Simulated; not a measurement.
# SrCu2Sn2, PBEsol: a self-consistent calculation at fixed positions

Program: an electronic-structure code (development build), plane waves with its own PAW datasets. The cell is a known structure type with other elements put in, at an estimated volume. It was generated, and needn't be a real material.

## Input

Lengths are in Å, energies in eV and positions fractional. Keys for the starting density, mixing and convergence are left out.

```yaml
crystal:
  lattice:
    - [2.17114379, 3.76052819, 0.0]
    - [-2.17114379, 3.76052819, 0.0]
    - [0.0, 0.0, 7.2128632]
  atoms:
    - { symbol: Sr, position: [0.0, 0.0, 0.0] }
    - { symbol: Cu, position: [0.3333, 0.3334, 0.6308], spin: 1, spin_axis: [-0.58213, -0.74331, 0.32958] }
    - { symbol: Cu, position: [0.6667, 0.6666, 0.3692], spin: 1, spin_axis: [-0.28394, -0.49068, 0.82378] }
    - { symbol: Sn, position: [0.3333, 0.3334, 0.2508] }
    - { symbol: Sn, position: [0.6667, 0.6666, 0.7492] }
kpoints:
  mp_grid: { grid: [5, 5, 3], shift: [0.0, 0.0, 0.5] }
magnetization:
  noncollinear: true
  spin_orbit: false
scf:
  occupations: { method: fermi_dirac, width: 0.1003 }
hamiltonian:
  pseudopotentials: { kind: paw }
  xc: pbesol
basis:
  ecutwfc: 420
```

## Result

- Free energy: -28568.9963 eV per cell, -5713.7993 eV per atom (its zero depends on the PAW datasets)
- Energy extrapolated to zero smearing: -28568.9360 eV per cell
- Valence electrons: 76
- k-points at the start of the run: 24
- Spin: spinor wavefunctions, with every site's spin moment under 0.01 μB

Electrons near each atom are the smooth valence density's integral over a sphere (radii in Å: Sr 1.40, Cu 1.40, Sn 1.40). The spheres may overlap, only waves up to 11 Å⁻¹ are summed, and the values aren't ionic charges.

| Atom | Electrons |
|---|---|
| Sr 1 | 8.20 |
| Cu 2 | 18.41 |
| Cu 3 | 18.41 |
| Sn 4 | 12.36 |
| Sn 5 | 12.36 |

Long-wave Fourier components of the smooth valence density, as its integral over the cell times exp(-iG·r), in electrons:

| h k l | d, Å | Re | Im |
|---|---|---|---|
| 0 0 1 | 7.213 | -16.3 | 0.00 |
| 0 1 0 | 3.760 | -19.7 | 0.00 |
| 1 0 0 | 3.760 | -19.7 | 0.00 |
| 1 1 0 | 3.760 | -19.7 | 0.00 |
| 0 0 2 | 3.606 | -15.4 | 0.00 |
| 0 1 1 | 3.334 | 19.4 | 0.00 |
| 0 1 -1 | 3.334 | 11.5 | 0.00 |
| 1 0 1 | 3.334 | 19.4 | 0.00 |
| 1 0 -1 | 3.334 | 11.5 | 0.00 |
| 1 1 1 | 3.334 | 11.5 | 0.00 |
| 1 1 -1 | 3.334 | 19.4 | 0.00 |
| 0 1 2 | 2.603 | -11.3 | 0.00 |
| 0 1 -2 | 2.603 | 35.2 | 0.00 |
| 1 0 2 | 2.603 | -11.3 | 0.00 |

This state isn't known to be the ground state.
